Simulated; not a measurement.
# Zr2Cl8, r2SCAN: a self-consistent calculation at fixed positions

Program: an electronic-structure code (development build), plane waves with its own PAW datasets. The cell is a known structure type with other elements put in, then strained and with its atoms displaced. It was generated, and needn't be a real material.

## Input

Lengths are in Å, energies in eV and positions fractional. Keys for the starting density, mixing and convergence are left out.

```yaml
crystal:
  lattice:
    - [6.324517, 0.021218, 0.020627]
    - [0.02474, 7.372505, 0.082572]
    - [-2.00374, 0.058811, 5.761335]
  atoms:
    - { symbol: Zr, position: [0.521445, 0.337624, 0.252374] }
    - { symbol: Zr, position: [0.476389, 0.685266, 0.728252] }
    - { symbol: Cl, position: [0.288312, 0.59206, 0.965561] }
    - { symbol: Cl, position: [0.78988, 0.59006, 0.502917] }
    - { symbol: Cl, position: [0.723715, 0.383809, 0.000836] }
    - { symbol: Cl, position: [0.292527, 0.362168, 0.468336] }
    - { symbol: Cl, position: [0.219452, 0.134831, 0.01381] }
    - { symbol: Cl, position: [0.762759, 0.161319, 0.504555] }
    - { symbol: Cl, position: [0.776133, 0.840832, 0.014344] }
    - { symbol: Cl, position: [0.226404, 0.904249, 0.557484] }
kpoints:
  mp_grid: { grid: [3, 3, 3], shift: [0.0, 0.0, 0.5] }
magnetization:
  spin_polarized: false
scf:
  occupations: { method: gaussian, width: 0.0111 }
  lower_state_search: "off"
hamiltonian:
  pseudopotentials: { kind: paw }
  xc: r2scan
basis:
  ecutwfc: 500
```

## Result

- Free energy: -17076.9306 eV per cell, -1707.6931 eV per atom (its zero depends on the PAW datasets)
- Energy extrapolated to zero smearing: -17076.9306 eV per cell
- Valence electrons: 80
- k-points at the start of the run: 14
- Spin: not polarised

Electrons near each atom are the smooth valence density's integral over a sphere (radii in Å: Zr 1.40, Cl 1.28). The spheres may overlap, only waves up to 11 Å⁻¹ are summed, and the values aren't ionic charges.

| Atom | Electrons |
|---|---|
| Zr 1 | 10.32 |
| Zr 2 | 10.03 |
| Cl 3 | 6.38 |
| Cl 4 | 6.21 |
| Cl 5 | 6.33 |
| Cl 6 | 6.34 |
| Cl 7 | 6.21 |
| Cl 8 | 6.35 |
| Cl 9 | 6.20 |
| Cl 10 | 6.28 |

Long-wave Fourier components of the smooth valence density, as the integral over the cell of the density times exp(-iG·r), in electrons:

| h k l | d, Å | Re | Im |
|---|---|---|---|
| 0 1 0 | 7.371 | -12.5 | -2.81 |
| 1 0 0 | 5.980 | -17.8 | 0.20 |
| 0 0 1 | 5.767 | -0.91 | 1.21 |
| 1 0 -1 | 5.054 | -4.39 | -0.52 |
| 1 1 0 | 4.675 | 11.8 | -1.72 |
| 1 -1 0 | 4.613 | 10.1 | -4.24 |
| 0 1 1 | 4.592 | -17.3 | 3.44 |
| 0 1 -1 | 4.493 | 16.4 | -0.19 |
| 1 -1 -1 | 4.184 | 18.1 | 6.85 |
| 1 1 -1 | 4.152 | -15.0 | -1.48 |
| 0 2 0 | 3.686 | -7.56 | 1.79 |
| 1 0 1 | 3.606 | 3.36 | 0.04 |
| 1 1 1 | 3.268 | 10.2 | 2.37 |
| 1 -1 1 | 3.211 | -7.48 | -0.99 |

This state isn't known to be the ground state.
